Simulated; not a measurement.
# TeK2Cl6, r2SCAN: a self-consistent calculation at fixed positions

Program: an electronic-structure code (development build), plane waves with its own PAW datasets. The cell is strained, with displaced atoms. It was generated, and needn't be a real material.

## Input

Lengths are in Å, energies in eV and positions fractional. Keys for the starting density, mixing and convergence are left out.

```yaml
crystal:
  lattice:
    - [0.006458, 7.305745, -0.021269]
    - [7.288759, 0.006458, 0.010697]
    - [3.640044, 3.671141, -5.158446]
  atoms:
    - { symbol: Te, position: [0.961244, 0.01545, 0.99293] }
    - { symbol: K, position: [0.294052, 0.68987, 0.521081] }
    - { symbol: K, position: [0.725882, 0.248596, 0.523896] }
    - { symbol: Cl, position: [0.204234, 0.232632, 0.496388] }
    - { symbol: Cl, position: [0.728169, 0.756823, 0.49935] }
    - { symbol: Cl, position: [0.239129, 0.23009, 0.046714] }
    - { symbol: Cl, position: [0.309169, 0.809791, 0.912076] }
    - { symbol: Cl, position: [0.75113, 0.741563, 0.017007] }
    - { symbol: Cl, position: [0.722127, 0.238055, 0.047552] }
kpoints:
  mp_grid: { grid: [3, 3, 4], shift: [0.5, 0.0, 0.5] }
magnetization:
  spin_polarized: false
scf:
  occupations: { method: fermi_dirac }
  lower_state_search: "off"
hamiltonian:
  pseudopotentials: { kind: paw }
  xc: r2scan
basis:
  ecutwfc: 500
```

## Result

- Free energy: -16592.8997 eV per cell, -1843.6555 eV per atom (its zero depends on the PAW datasets)
- Energy extrapolated to zero smearing: -16592.8997 eV per cell
- Valence electrons: 76
- k-points at the start of the run: 18
- Spin: not polarised

Electrons near each atom are the smooth valence density's integral over a sphere (radii in Å: Te 1.40, K 1.40, Cl 1.28). The spheres may overlap, only waves up to 11 Å⁻¹ are summed, and the values aren't ionic charges.

| Atom | Electrons |
|---|---|
| Te 1 | 13.80 |
| K 2 | 7.79 |
| K 3 | 7.78 |
| Cl 4 | 6.18 |
| Cl 5 | 6.18 |
| Cl 6 | 6.15 |
| Cl 7 | 6.16 |
| Cl 8 | 6.22 |
| Cl 9 | 6.21 |

Long-wave Fourier components of the smooth valence density, as its integral over the cell times exp(-iG·r), in electrons:

| h k l | d, Å | Re | Im |
|---|---|---|---|
| 1 0 1 | 5.977 | 15.9 | 2.72 |
| 0 1 0 | 5.959 | 14.6 | -2.09 |
| 1 0 0 | 5.944 | 7.90 | 3.60 |
| 0 1 1 | 5.943 | 12.1 | -0.47 |
| 1 1 1 | 5.165 | 9.08 | 4.93 |
| 1 -1 0 | 5.155 | 10.5 | 8.29 |
| 0 0 1 | 5.153 | 8.64 | 1.50 |
| 1 -1 1 | 3.656 | 11.5 | -5.65 |
| 2 0 1 | 3.653 | 9.71 | 8.12 |
| 1 1 2 | 3.651 | 13.2 | 0.86 |
| 0 2 1 | 3.644 | 12.0 | 3.49 |
| 1 1 0 | 3.644 | 12.3 | -2.09 |
| 1 -1 -1 | 3.633 | 12.7 | 2.26 |
| 2 1 2 | 3.119 | 5.69 | 3.93 |

This state isn't known to be the ground state.
